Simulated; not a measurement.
# LuO6RuBa2, r2SCAN: a self-consistent calculation at fixed positions

Program: an electronic-structure code (development build), plane waves with its own PAW datasets. The cell matches entry 1529602 of the Crystallography Open Database, at 0.984 times its volume per atom.

## Input

Lengths are in Å, energies in eV and positions fractional. Keys for the starting density, mixing and convergence are left out.

```yaml
crystal:
  lattice:
    - [0.0, 4.114093, 4.114093]
    - [4.114093, 0.0, 4.114093]
    - [4.114093, 4.114093, 0.0]
  atoms:
    - { symbol: Lu, position: [0.0, 0.0, 0.0] }
    - { symbol: O, position: [0.7369, 0.2631, 0.2631] }
    - { symbol: O, position: [0.2631, 0.7369, 0.2631] }
    - { symbol: O, position: [0.2631, 0.7369, 0.7369] }
    - { symbol: O, position: [0.7369, 0.2631, 0.7369] }
    - { symbol: O, position: [0.2631, 0.2631, 0.7369] }
    - { symbol: O, position: [0.7369, 0.7369, 0.2631] }
    - { symbol: Ru, position: [0.5, 0.5, 0.5] }
    - { symbol: Ba, position: [0.25, 0.25, 0.25] }
    - { symbol: Ba, position: [0.75, 0.75, 0.75] }
kpoints:
  mp_grid: { grid: [4, 4, 4], shift: [0.0, 0.0, 0.0] }
magnetization:
  spin_polarized: false
scf:
  occupations: { method: fermi_dirac }
  lower_state_search: "off"
hamiltonian:
  pseudopotentials: { kind: paw }
  xc: r2scan
basis:
  ecutwfc: 500
```

## Result

- Free energy: -35986.0514 eV per cell, -3598.6051 eV per atom (its zero depends on the PAW datasets)
- Energy extrapolated to zero smearing: -35985.9292 eV per cell
- Valence electrons: 97
- k-points at the start of the run: 8
- Spin: not polarised

Electrons near each atom are the smooth valence density's integral over a sphere (radii in Å: Lu 1.40, O 0.95, Ru 1.40, Ba 1.40). The spheres may overlap, only waves up to 11 Å⁻¹ are summed, and the values aren't ionic charges.

| Atom | Electrons |
|---|---|
| Lu 1 | 23.33 |
| O 2 | 5.73 |
| O 3 | 5.73 |
| O 4 | 5.73 |
| O 5 | 5.73 |
| O 6 | 5.73 |
| O 7 | 5.73 |
| Ru 8 | 15.94 |
| Ba 9 | 7.37 |
| Ba 10 | 7.37 |

Long-wave Fourier components of the smooth valence density, as its integral over the cell times exp(-iG·r), in electrons:

| h k l | d, Å | Re | Im |
|---|---|---|---|
| 0 0 1 | 4.750 | 5.70 | 0.00 |
| 0 1 0 | 4.750 | 5.70 | 0.00 |
| 1 0 0 | 4.750 | 5.70 | 0.00 |
| 1 1 1 | 4.750 | 5.70 | 0.00 |
| 0 1 1 | 4.114 | 31.5 | 0.00 |
| 1 0 1 | 4.114 | 31.5 | 0.00 |
| 1 1 0 | 4.114 | 31.5 | 0.00 |
| 0 1 -1 | 2.909 | 23.8 | 0.00 |
| 1 0 -1 | 2.909 | 23.8 | 0.00 |
| 1 1 2 | 2.909 | 23.8 | 0.00 |
| 1 2 1 | 2.909 | 23.8 | 0.00 |
| 1 -1 0 | 2.909 | 23.8 | 0.00 |
| 2 1 1 | 2.909 | 23.8 | 0.00 |
| 0 1 2 | 2.481 | 8.10 | 0.00 |

This state isn't known to be the ground state.
